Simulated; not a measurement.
# In2Br6, a composed functional: a self-consistent calculation at fixed positions

Program: an electronic-structure code (development build), plane waves with its own PAW datasets. The cell is strained, with displaced atoms. It was generated, and needn't be a real material.

## Input

Lengths are in Å, energies in eV and positions fractional. Keys for the starting density, mixing and convergence are left out.

```yaml
crystal:
  lattice:
    - [6.668329, 0.029741, -0.036809]
    - [3.308118, -5.722618, 0.000984]
    - [2.20039, 0.030552, -6.272103]
  atoms:
    - { symbol: In, position: [0.155025, 0.687916, 0.006049] }
    - { symbol: In, position: [0.831524, 0.314605, 0.056918] }
    - { symbol: Br, position: [0.228382, 0.038035, 0.762534] }
    - { symbol: Br, position: [0.786974, 0.962977, 0.228987] }
    - { symbol: Br, position: [0.924332, 0.658472, 0.7565] }
    - { symbol: Br, position: [0.450054, 0.659072, 0.242242] }
    - { symbol: Br, position: [0.077018, 0.331957, 0.231349] }
    - { symbol: Br, position: [0.520849, 0.395337, 0.752464] }
kpoints:
  mp_grid: { grid: [3, 3, 3], shift: [0.0, 0.0, 0.5] }
magnetization:
  spin_polarized: false
scf:
  occupations: { method: methfessel_paxton, width: 0.0329 }
  lower_state_search: "off"
hamiltonian:
  pseudopotentials: { kind: paw }
  xc: { exchange: rpw86, correlation: vwn5 }
basis:
  ecutwfc: 420
```

## Result

- Free energy: -28555.9664 eV per cell, -3569.4958 eV per atom (its zero depends on the PAW datasets)
- Energy extrapolated to zero smearing: -28555.9664 eV per cell
- Valence electrons: 68
- k-points at the start of the run: 14
- Spin: not polarised

Electrons near each atom are the smooth valence density's integral over a sphere (radii in Å: In 1.40, Br 1.40). The spheres may overlap, only waves up to 11 Å⁻¹ are summed, and the values aren't ionic charges.

| Atom | Electrons |
|---|---|
| In 1 | 11.55 |
| In 2 | 11.56 |
| Br 3 | 6.11 |
| Br 4 | 6.25 |
| Br 5 | 6.11 |
| Br 6 | 6.14 |
| Br 7 | 6.24 |
| Br 8 | 6.13 |

Long-wave Fourier components of the smooth valence density, as the integral over the cell of the density times exp(-iG·r), in electrons:

| h k l | d, Å | Re | Im |
|---|---|---|---|
| 0 0 1 | 6.260 | 23.8 | -3.89 |
| 0 1 0 | 5.737 | -10.7 | 1.17 |
| 1 0 0 | 5.524 | 12.2 | -0.67 |
| 1 1 0 | 5.495 | 11.2 | -0.53 |
| 1 0 1 | 4.938 | 16.6 | -2.65 |
| 1 1 1 | 4.896 | 7.24 | -1.78 |
| 0 1 -1 | 4.244 | -4.81 | 0.38 |
| 0 1 1 | 4.216 | -8.36 | 0.60 |
| 1 1 -1 | 3.638 | 12.2 | 2.93 |
| 1 0 -1 | 3.637 | 4.55 | 2.08 |
| 2 1 1 | 3.284 | 17.5 | -1.95 |
| 1 -1 0 | 3.276 | -10.2 | -0.01 |
| 1 2 0 | 3.258 | -18.4 | -0.06 |
| 1 0 2 | 3.158 | 11.4 | -3.91 |

This state isn't known to be the ground state.
